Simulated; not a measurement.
# Os3Tb3Ge9, PBE: a self-consistent calculation at fixed positions

Program: an electronic-structure code (development build), plane waves with its own PAW datasets. The cell is disordered. It was generated, and needn't be a real material.

## Input

Lengths are in Å, energies in eV and positions fractional. Keys for the starting density, mixing and convergence are left out.

```yaml
crystal:
  lattice:
    - [6.994457, -0.510319, -0.20602]
    - [0.081931, 6.600806, -0.223986]
    - [0.529866, -0.093512, 5.940996]
  atoms:
    - { symbol: Os, position: [0.907063, 0.936282, 0.390924] }
    - { symbol: Os, position: [0.327137, 0.795936, 0.30765] }
    - { symbol: Os, position: [0.78011, 0.592536, 0.59522] }
    - { symbol: Tb, position: [0.176733, 0.501398, 0.678791] }
    - { symbol: Tb, position: [0.217457, 0.30324, 0.16393] }
    - { symbol: Tb, position: [0.497281, 0.167536, 0.540661] }
    - { symbol: Ge, position: [0.580788, 0.151349, 0.036601] }
    - { symbol: Ge, position: [0.525822, 0.470486, 0.887554] }
    - { symbol: Ge, position: [0.688759, 0.811491, 0.083169] }
    - { symbol: Ge, position: [0.561941, 0.517502, 0.279073] }
    - { symbol: Ge, position: [0.964127, 0.623083, 0.128466] }
    - { symbol: Ge, position: [0.843758, 0.131441, 0.762682] }
    - { symbol: Ge, position: [0.509186, 0.800137, 0.754564] }
    - { symbol: Ge, position: [0.821281, 0.298229, 0.272101] }
    - { symbol: Ge, position: [0.220503, 0.962376, 0.857712] }
kpoints:
  mp_grid: { grid: [3, 3, 3], shift: [0.5, 0.0, 0.0] }
magnetization:
  spin_polarized: false
scf:
  occupations: { method: fermi_dirac }
  lower_state_search: "off"
hamiltonian:
  pseudopotentials: { kind: paw }
  xc: pbe
basis:
  ecutwfc: 420
```

## Result

- Free energy: -102617.5631 eV per cell, -6841.1709 eV per atom (its zero depends on the PAW datasets)
- Energy extrapolated to zero smearing: -102616.3894 eV per cell
- Valence electrons: 231
- k-points at the start of the run: 14
- Spin: not polarised

Electrons near each atom are the smooth valence density's integral over a sphere (radii in Å: Os 1.40, Tb 1.40, Ge 1.40). The spheres may overlap, only waves up to 11 Å⁻¹ are summed, and the values aren't ionic charges.

| Atom | Electrons |
|---|---|
| Os 1 | 14.77 |
| Os 2 | 14.58 |
| Os 3 | 14.88 |
| Tb 4 | 16.99 |
| Tb 5 | 17.08 |
| Tb 6 | 17.14 |
| Ge 7 | 13.43 |
| Ge 8 | 13.54 |
| Ge 9 | 13.45 |
| Ge 10 | 13.61 |
| Ge 11 | 13.13 |
| Ge 12 | 12.99 |
| Ge 13 | 13.41 |
| Ge 14 | 13.42 |
| Ge 15 | 12.87 |

Long-wave Fourier components of the smooth valence density, as its integral over the cell times exp(-iG·r), in electrons:

| h k l | d, Å | Re | Im |
|---|---|---|---|
| 1 0 0 | 6.992 | -24.0 | 15.5 |
| 0 1 0 | 6.587 | -9.66 | -0.56 |
| 0 0 1 | 5.948 | 4.93 | -8.94 |
| 1 -1 0 | 4.936 | -0.48 | -0.20 |
| 1 0 1 | 4.666 | 0.92 | -13.0 |
| 1 1 0 | 4.665 | -2.20 | 5.84 |
| 0 1 -1 | 4.517 | 4.04 | -7.90 |
| 1 0 -1 | 4.407 | -13.9 | 5.70 |
| 0 1 1 | 4.319 | -1.03 | 4.75 |
| 1 -1 1 | 3.946 | -1.29 | -4.05 |
| 1 1 1 | 3.683 | -6.14 | -1.90 |
| 1 -1 -1 | 3.667 | 14.8 | 11.0 |
| 1 1 -1 | 3.659 | -7.66 | -4.45 |
| 2 0 0 | 3.496 | -3.30 | -2.26 |

This state isn't known to be the ground state.
